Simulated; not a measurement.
# I4GaCuSe, a composed functional: a self-consistent calculation at fixed positions

Program: an electronic-structure code (development build), plane waves with its own PAW datasets. The cell is a crystal's, with a point defect. It was generated, and needn't be a real material.

## Input

Lengths are in Å, energies in eV and positions fractional. Keys for the starting density, mixing and convergence are left out.

```yaml
crystal:
  lattice:
    - [-0.03343, 6.43126, 0.171724]
    - [6.194798, -0.03343, 0.026143]
    - [3.056138, 3.037683, -5.61555]
  atoms:
    - { symbol: I, position: [0.62254, 0.689221, 0.277844] }
    - { symbol: I, position: [0.329216, 0.870036, 0.742566] }
    - { symbol: I, position: [0.194065, 0.154627, 0.25677] }
    - { symbol: I, position: [0.867562, 0.426032, 0.717909] }
    - { symbol: Ga, position: [0.775088, 0.243742, 0.480325] }
    - { symbol: Cu, position: [0.546735, 0.536278, 0.988802] }
    - { symbol: Se, position: [0.831415, 0.913722, 0.781001] }
kpoints:
  mp_grid: { grid: [3, 4, 3], shift: [0.0, 0.5, 0.5] }
magnetization:
  spin_polarized: false
scf:
  occupations: { method: gaussian, width: 0.0248 }
  lower_state_search: "off"
hamiltonian:
  pseudopotentials: { kind: paw }
  xc:
    exchange: { pbe: { weight: 1.0, kappa: 0.684, mu: 0.2653 } }
    correlation: { pbe: { weight: 1.0, beta: 0.0635 } }
basis:
  ecutwfc: 420
```

## Result

- Free energy: -46137.8837 eV per cell, -6591.1262 eV per atom (its zero depends on the PAW datasets)
- Energy extrapolated to zero smearing: -46137.8824 eV per cell
- Valence electrons: 116
- k-points at the start of the run: 18
- Spin: not polarised

Electrons near each atom are the smooth valence density's integral over a sphere (radii in Å: I 1.40, Ga 1.40, Cu 1.40, Se 1.40). The spheres may overlap, only waves up to 11 Å⁻¹ are summed, and the values aren't ionic charges.

| Atom | Electrons |
|---|---|
| I 1 | 15.02 |
| I 2 | 15.04 |
| I 3 | 15.12 |
| I 4 | 15.16 |
| Ga 5 | 11.96 |
| Cu 6 | 18.48 |
| Se 7 | 14.98 |

Long-wave Fourier components of the smooth valence density, as its integral over the cell times exp(-iG·r), in electrons:

| h k l | d, Å | Re | Im |
|---|---|---|---|
| 1 0 0 | 5.734 | -10.6 | 23.0 |
| 0 0 1 | 5.708 | 2.13 | 13.6 |
| 1 0 1 | 5.471 | -29.3 | 6.60 |
| 0 1 0 | 5.465 | -4.64 | 5.29 |
| 0 1 1 | 5.424 | -23.8 | 20.5 |
| 1 -1 0 | 4.484 | 17.3 | 1.58 |
| 1 1 1 | 4.435 | -4.74 | 13.5 |
| 1 -1 -1 | 3.582 | 24.2 | 29.4 |
| 1 1 0 | 3.580 | 12.4 | -39.1 |
| 1 -1 1 | 3.473 | 30.3 | -31.7 |
| 1 1 2 | 3.429 | 28.6 | 22.8 |
| 1 0 -1 | 3.356 | -4.70 | -15.4 |
| 0 1 -1 | 3.255 | -1.74 | 8.70 |
| 0 1 2 | 3.229 | -28.0 | -11.1 |

This state isn't known to be the ground state.
